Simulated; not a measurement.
# O8La8S4, PBE: a self-consistent calculation at fixed positions

Program: an electronic-structure code (development build), plane waves with its own PAW datasets. The cell is strained, with displaced atoms. It was generated, and needn't be a real material.

## Input

Lengths are in Å, energies in eV and positions fractional. Keys for the starting density, mixing and convergence are left out.

```yaml
crystal:
  lattice:
    - [6.339112, 3.716175, 0.060233]
    - [-3.973415, 6.994732, -0.256626]
    - [0.161561, -0.160638, 7.124982]
  atoms:
    - { symbol: O, position: [0.319264, 0.507307, 0.631969] }
    - { symbol: O, position: [0.333455, 0.985821, 0.635765] }
    - { symbol: O, position: [0.826306, 0.232143, 0.624997] }
    - { symbol: O, position: [0.849141, 0.755096, 0.596952] }
    - { symbol: O, position: [0.189025, 0.287604, 0.380342] }
    - { symbol: O, position: [0.168374, 0.74456, 0.379152] }
    - { symbol: O, position: [0.676142, 0.014549, 0.352314] }
    - { symbol: O, position: [0.668676, 0.49545, 0.378958] }
    - { symbol: La, position: [0.297977, 0.00986, 0.25979] }
    - { symbol: La, position: [0.32939, 0.532049, 0.267239] }
    - { symbol: La, position: [0.807091, 0.24265, 0.280031] }
    - { symbol: La, position: [0.820539, 0.780723, 0.283897] }
    - { symbol: La, position: [0.165454, 0.264268, 0.744701] }
    - { symbol: La, position: [0.159579, 0.74303, 0.743789] }
    - { symbol: La, position: [0.637394, 0.015449, 0.737503] }
    - { symbol: La, position: [0.658911, 0.484959, 0.710329] }
    - { symbol: S, position: [0.02319, 0.970987, 0.986656] }
    - { symbol: S, position: [0.011605, 0.529869, 0.997595] }
    - { symbol: S, position: [0.515845, 0.25735, 0.004022] }
    - { symbol: S, position: [0.496155, 0.736676, 0.99557] }
kpoints:
  mp_grid: { grid: [3, 3, 3], shift: [0.0, 0.5, 0.0] }
magnetization:
  spin_polarized: false
scf:
  occupations: { method: fermi_dirac }
  lower_state_search: "off"
hamiltonian:
  pseudopotentials: { kind: paw }
  xc: pbe
basis:
  ecutwfc: 420
```

## Result

- Free energy: -58187.5690 eV per cell, -2909.3785 eV per atom (its zero depends on the PAW datasets)
- Energy extrapolated to zero smearing: -58187.5690 eV per cell
- Valence electrons: 160
- k-points at the start of the run: 14
- Spin: not polarised

Electrons near each atom are the smooth valence density's integral over a sphere (radii in Å: O 0.95, La 1.40, S 1.32). The spheres may overlap, only waves up to 11 Å⁻¹ are summed, and the values aren't ionic charges.

| Atom | Electrons |
|---|---|
| O 1 | 5.64 |
| O 2 | 5.60 |
| O 3 | 5.64 |
| O 4 | 5.61 |
| O 5 | 5.58 |
| O 6 | 5.66 |
| O 7 | 5.72 |
| O 8 | 5.64 |
| La 9 | 8.13 |
| La 10 | 8.30 |
| La 11 | 8.31 |
| La 12 | 8.32 |
| La 13 | 8.12 |
| La 14 | 8.30 |
| La 15 | 8.19 |
| La 16 | 8.18 |
| S 17 | 5.45 |
| S 18 | 5.39 |
| S 19 | 5.42 |
| S 20 | 5.38 |

Long-wave Fourier components of the smooth valence density, as the integral over the cell of the density times exp(-iG·r), in electrons:

| h k l | d, Å | Re | Im |
|---|---|---|---|
| 0 1 0 | 8.032 | -0.47 | 1.80 |
| 1 0 0 | 7.347 | -0.95 | -2.32 |
| 0 0 1 | 7.114 | -20.1 | 0.11 |
| 0 1 -1 | 5.500 | 0.36 | 2.17 |
| 1 1 0 | 5.460 | 5.57 | 7.63 |
| 1 -1 0 | 5.383 | -3.70 | -0.90 |
| 0 1 1 | 5.167 | 3.54 | -0.37 |
| 1 0 1 | 5.155 | 1.93 | -3.63 |
| 1 0 -1 | 5.067 | -3.40 | -3.52 |
| 1 -1 1 | 4.410 | 0.81 | -4.25 |
| 1 1 -1 | 4.395 | -1.81 | 0.41 |
| 1 1 1 | 4.270 | 1.08 | -2.54 |
| 1 -1 -1 | 4.183 | -1.90 | 1.98 |
| 0 2 0 | 4.016 | -0.14 | -0.19 |

This state isn't known to be the ground state.
